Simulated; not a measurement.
# Lu4O4, LDA: a self-consistent calculation at fixed positions

Program: an electronic-structure code (development build), plane waves with its own PAW datasets. The cell is disordered. It was generated, and needn't be a real material.

## Input

Lengths are in Å, energies in eV and positions fractional. Keys for the starting density, mixing and convergence are left out.

```yaml
crystal:
  lattice:
    - [5.362479, 0.543064, 1.096205]
    - [0.669589, 4.734363, 0.118086]
    - [-0.438719, -0.152003, 4.702551]
  atoms:
    - { symbol: Lu, position: [0.608508, 0.472303, 0.533488] }
    - { symbol: Lu, position: [0.120835, 0.325126, 0.732791] }
    - { symbol: Lu, position: [0.0142, 0.729223, 0.249876] }
    - { symbol: Lu, position: [0.494374, 0.020868, 0.11376] }
    - { symbol: O, position: [0.820455, 0.881033, 0.701879] }
    - { symbol: O, position: [0.290089, 0.878308, 0.515189] }
    - { symbol: O, position: [0.100728, 0.843247, 0.784818] }
    - { symbol: O, position: [0.742124, 0.568204, 0.976457] }
kpoints:
  mp_grid: { grid: [4, 4, 4], shift: [0.5, 0.5, 0.5] }
magnetization:
  spin_polarized: false
scf:
  occupations: { method: fermi_dirac }
  lower_state_search: "off"
hamiltonian:
  pseudopotentials: { kind: paw }
  xc: lda
basis:
  ecutwfc: 420
```

## Result

- Free energy: -60191.0076 eV per cell, -7523.8759 eV per atom (its zero depends on the PAW datasets)
- Energy extrapolated to zero smearing: -60190.9228 eV per cell
- Valence electrons: 124
- k-points at the start of the run: 32
- Spin: not polarised

Electrons near each atom are the smooth valence density's integral over a sphere (radii in Å: Lu 1.40, O 0.95). The spheres may overlap, only waves up to 11 Å⁻¹ are summed, and the values aren't ionic charges.

| Atom | Electrons |
|---|---|
| Lu 1 | 23.07 |
| Lu 2 | 23.19 |
| Lu 3 | 23.19 |
| Lu 4 | 23.06 |
| O 5 | 5.58 |
| O 6 | 5.71 |
| O 7 | 5.68 |
| O 8 | 5.63 |

Long-wave Fourier components of the smooth valence density, as the integral over the cell of the density times exp(-iG·r), in electrons:

| h k l | d, Å | Re | Im |
|---|---|---|---|
| 1 0 0 | 5.307 | 3.87 | -2.06 |
| 0 0 1 | 4.694 | -7.41 | 1.87 |
| 0 1 0 | 4.639 | -6.45 | 9.42 |
| 1 1 0 | 4.008 | -18.3 | 2.91 |
| 1 0 1 | 3.731 | 6.54 | 6.48 |
| 0 1 -1 | 3.380 | -1.98 | 17.8 |
| 1 0 -1 | 3.334 | -6.52 | -12.3 |
| 0 1 1 | 3.225 | 49.1 | -14.1 |
| 1 -1 0 | 3.136 | -2.31 | -25.6 |
| 1 1 1 | 3.117 | -7.21 | 10.7 |
| 1 1 -1 | 2.983 | -49.4 | 7.21 |
| 1 -1 1 | 2.735 | -45.9 | 29.6 |
| 2 0 0 | 2.653 | 26.6 | -32.2 |
| 2 1 0 | 2.590 | -3.80 | 32.6 |

This state isn't known to be the ground state.
